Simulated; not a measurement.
# Pb6Yb2, PBE: a self-consistent calculation at fixed positions

Program: an electronic-structure code (development build), plane waves with its own PAW datasets. The cell matches entry 1538901 of the Crystallography Open Database, at 1.040 times its volume per atom.

## Input

Lengths are in Å, energies in eV and positions fractional. Keys for the starting density, mixing and convergence are left out.

```yaml
crystal:
  lattice:
    - [4.93054004, 0.0, 0.0]
    - [0.0, 4.93054004, 0.0]
    - [0.0, 0.0, 9.86108007]
  symmetry: { detect: false, time_reversal: true }
  atoms:
    - { symbol: Pb, position: [0.0, 0.5, 0.25] }
    - { symbol: Pb, position: [0.0, 0.5, 0.75] }
    - { symbol: Pb, position: [0.5, 0.0, 0.25] }
    - { symbol: Pb, position: [0.5, 0.0, 0.75] }
    - { symbol: Pb, position: [0.5, 0.5, 0.0] }
    - { symbol: Pb, position: [0.5, 0.5, 0.5] }
    - { symbol: Yb, position: [0.0, 0.0, 0.0], spin: 1.0 }
    - { symbol: Yb, position: [0.0, 0.0, 0.5], spin: 1.0 }
kpoints:
  mp_grid: { grid: [4, 4, 2], shift: [0.0, 0.0, 0.5] }
magnetization:
  spin_polarized: true
scf:
  occupations: { method: fermi_dirac }
  lower_state_search: standard
hamiltonian:
  pseudopotentials: { kind: paw }
  xc: pbe
basis:
  ecutwfc: 420
```

## Result

- Free energy: -99031.0532 eV per cell, -12378.8817 eV per atom (its zero depends on the PAW datasets)
- Energy extrapolated to zero smearing: -99030.9455 eV per cell
- Valence electrons: 132
- k-points at the start of the run: 16
- Spin: collinear, with every site's spin moment under 0.01 μB

Electrons near each atom are the smooth valence density's integral over a sphere (radii in Å: Pb 1.40, Yb 1.40). The spheres may overlap, only waves up to 11 Å⁻¹ are summed, and the values aren't ionic charges.

| Atom | Electrons |
|---|---|
| Pb 1 | 12.01 |
| Pb 2 | 12.01 |
| Pb 3 | 12.01 |
| Pb 4 | 12.01 |
| Pb 5 | 12.01 |
| Pb 6 | 12.01 |
| Yb 7 | 21.98 |
| Yb 8 | 21.98 |

Long-wave Fourier components of the smooth valence density, as its integral over the cell times exp(-iG·r), in electrons:

| h k l | d, Å | Re | Im |
|---|---|---|---|
| 0 1 0 | 4.931 | 19.0 | 0.00 |
| 1 0 0 | 4.931 | 19.0 | 0.00 |
| 0 0 2 | 4.931 | 19.0 | 0.00 |
| 1 1 0 | 3.486 | 18.2 | 0.00 |
| 1 -1 0 | 3.486 | 18.2 | 0.00 |
| 0 1 2 | 3.486 | 18.2 | 0.00 |
| 0 1 -2 | 3.486 | 18.2 | 0.00 |
| 1 0 2 | 3.486 | 18.2 | 0.00 |
| 1 0 -2 | 3.486 | 18.2 | 0.00 |
| 1 1 2 | 2.847 | 74.1 | 0.00 |
| 1 1 -2 | 2.847 | 74.1 | 0.00 |
| 1 -1 2 | 2.847 | 74.1 | 0.00 |
| 1 -1 -2 | 2.847 | 74.1 | 0.00 |
| 0 2 0 | 2.465 | 64.2 | 0.00 |

This state isn't known to be the ground state.
